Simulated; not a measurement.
# Mg2Sb2Ba, PBE: a self-consistent calculation at fixed positions

Program: an electronic-structure code (development build), plane waves with its own PAW datasets. The cell is strained, with displaced atoms. It was generated, and needn't be a real material.

## Input

Lengths are in Å, energies in eV and positions fractional. Keys for the starting density, mixing and convergence are left out.

```yaml
crystal:
  lattice:
    - [2.367208, 4.189129, -0.008065]
    - [-2.318386, 4.160941, 0.040494]
    - [-0.08246, 0.031793, 8.328829]
  atoms:
    - { symbol: Mg, position: [0.346434, 0.330678, 0.617836] }
    - { symbol: Mg, position: [0.718037, 0.651838, 0.382998] }
    - { symbol: Sb, position: [0.387114, 0.317777, 0.280371] }
    - { symbol: Sb, position: [0.683478, 0.662355, 0.72881] }
    - { symbol: Ba, position: [0.034483, 0.969735, 0.963592] }
kpoints:
  mp_grid: { grid: [5, 5, 2], shift: [0.5, 0.5, 0.5] }
magnetization:
  spin_polarized: false
scf:
  occupations: { method: fermi_dirac }
  lower_state_search: "off"
hamiltonian:
  pseudopotentials: { kind: paw }
  xc: pbe
basis:
  ecutwfc: 420
```

## Result

- Free energy: -22769.8067 eV per cell, -4553.9613 eV per atom (its zero depends on the PAW datasets)
- Energy extrapolated to zero smearing: -22769.8058 eV per cell
- Valence electrons: 60
- k-points at the start of the run: 25
- Spin: not polarised

Electrons near each atom are the smooth valence density's integral over a sphere (radii in Å: Mg 1.40, Sb 1.40, Ba 1.40). The spheres may overlap, only waves up to 11 Å⁻¹ are summed, and the values aren't ionic charges.

| Atom | Electrons |
|---|---|
| Mg 1 | 8.91 |
| Mg 2 | 8.89 |
| Sb 3 | 13.22 |
| Sb 4 | 13.29 |
| Ba 5 | 7.36 |

Long-wave Fourier components of the smooth valence density, as its integral over the cell times exp(-iG·r), in electrons:

| h k l | d, Å | Re | Im |
|---|---|---|---|
| 0 0 1 | 8.327 | -10.2 | 2.01 |
| 1 1 0 | 4.175 | -13.1 | 2.73 |
| 0 0 2 | 4.164 | -14.9 | 3.67 |
| 1 0 0 | 4.106 | -13.9 | 3.05 |
| 0 1 0 | 4.065 | -13.7 | -0.10 |
| 1 1 1 | 3.744 | 22.6 | -2.56 |
| 1 1 -1 | 3.720 | 2.29 | -1.12 |
| 1 0 -1 | 3.704 | 17.6 | -4.56 |
| 0 1 1 | 3.684 | 2.43 | 2.13 |
| 1 0 1 | 3.663 | 4.26 | 0.81 |
| 0 1 -1 | 3.622 | 21.3 | 1.48 |
| 1 1 2 | 2.960 | 15.7 | -0.65 |
| 1 0 -2 | 2.944 | 20.0 | -5.40 |
| 0 1 2 | 2.940 | 2.80 | 1.41 |

This state isn't known to be the ground state.
